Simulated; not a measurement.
# Hg4Ni4Cu4Cl4, a composed functional: a self-consistent calculation at fixed positions

Program: an electronic-structure code (development build), plane waves with its own PAW datasets. The cell is a known structure type with other elements put in, then strained and with its atoms displaced. It was generated, and needn't be a real material.

## Input

Lengths are in Å, energies in eV and positions fractional. Keys for the starting density, mixing and convergence are left out.

```yaml
crystal:
  lattice:
    - [6.177427, -0.092155, 0.021269]
    - [-0.169279, 11.519112, 0.358831]
    - [0.013024, 0.119626, 3.996521]
  atoms:
    - { symbol: Hg, position: [0.109931, 0.263581, 0.013276] }
    - { symbol: Hg, position: [0.903003, 0.735452, 0.011872] }
    - { symbol: Hg, position: [0.605237, 0.233463, 0.003726] }
    - { symbol: Hg, position: [0.389519, 0.761496, 0.010652] }
    - { symbol: Ni, position: [0.329348, 0.108001, 0.001411] }
    - { symbol: Ni, position: [0.656838, 0.88974, 0.005007] }
    - { symbol: Ni, position: [0.839188, 0.383736, 0.004431] }
    - { symbol: Ni, position: [0.16656, 0.614724, 0.011768] }
    - { symbol: Cu, position: [0.2503, 0.054044, 0.519697] }
    - { symbol: Cu, position: [0.756818, 0.956959, 0.517609] }
    - { symbol: Cu, position: [0.761966, 0.451534, 0.491697] }
    - { symbol: Cu, position: [0.247424, 0.550386, 0.506864] }
    - { symbol: Cl, position: [0.357021, 0.374968, 0.507775] }
    - { symbol: Cl, position: [0.646481, 0.619417, 0.509016] }
    - { symbol: Cl, position: [0.850401, 0.118885, 0.506896] }
    - { symbol: Cl, position: [0.148452, 0.879075, 0.500405] }
kpoints:
  mp_grid: { grid: [3, 2, 5], shift: [0.5, 0.0, 0.5] }
magnetization:
  spin_polarized: false
scf:
  occupations: { method: fermi_dirac }
  lower_state_search: "off"
hamiltonian:
  pseudopotentials: { kind: paw }
  xc: { exchange: r2scan, correlation: pbe }
basis:
  ecutwfc: 500
```

## Result

- Free energy: -109528.5514 eV per cell, -6845.5345 eV per atom (its zero depends on the PAW datasets)
- Energy extrapolated to zero smearing: -109528.4832 eV per cell
- Valence electrons: 256
- k-points at the start of the run: 16
- Spin: not polarised

Electrons near each atom are the smooth valence density's integral over a sphere (radii in Å: Hg 1.40, Ni 1.38, Cu 1.40, Cl 1.28). The spheres may overlap, only waves up to 11 Å⁻¹ are summed, and the values aren't ionic charges.

| Atom | Electrons |
|---|---|
| Hg 1 | 18.88 |
| Hg 2 | 18.85 |
| Hg 3 | 18.91 |
| Hg 4 | 19.01 |
| Ni 5 | 18.26 |
| Ni 6 | 18.07 |
| Ni 7 | 18.20 |
| Ni 8 | 18.40 |
| Cu 9 | 18.93 |
| Cu 10 | 19.10 |
| Cu 11 | 18.82 |
| Cu 12 | 18.78 |
| Cl 13 | 6.34 |
| Cl 14 | 6.38 |
| Cl 15 | 6.53 |
| Cl 16 | 6.37 |

Long-wave Fourier components of the smooth valence density, as its integral over the cell times exp(-iG·r), in electrons:

| h k l | d, Å | Re | Im |
|---|---|---|---|
| 0 1 0 | 11.499 | 1.07 | -1.01 |
| 1 0 0 | 6.175 | 2.68 | -2.62 |
| 0 2 0 | 5.750 | 0.16 | -3.47 |
| 1 -1 0 | 5.510 | -23.3 | 0.17 |
| 1 1 0 | 5.374 | -19.6 | 0.17 |
| 1 -2 0 | 4.272 | 68.1 | 1.86 |
| 1 2 0 | 4.147 | -67.4 | 3.28 |
| 0 0 1 | 3.991 | 37.8 | -1.55 |
| 0 1 1 | 3.844 | 1.87 | 5.27 |
| 0 3 0 | 3.833 | 3.73 | -1.81 |
| 0 1 -1 | 3.701 | -0.14 | -3.30 |
| 0 2 1 | 3.377 | -94.3 | 6.97 |
| 1 0 1 | 3.364 | -0.81 | -3.45 |
| 1 0 -1 | 3.340 | -2.04 | -0.77 |

This state isn't known to be the ground state.
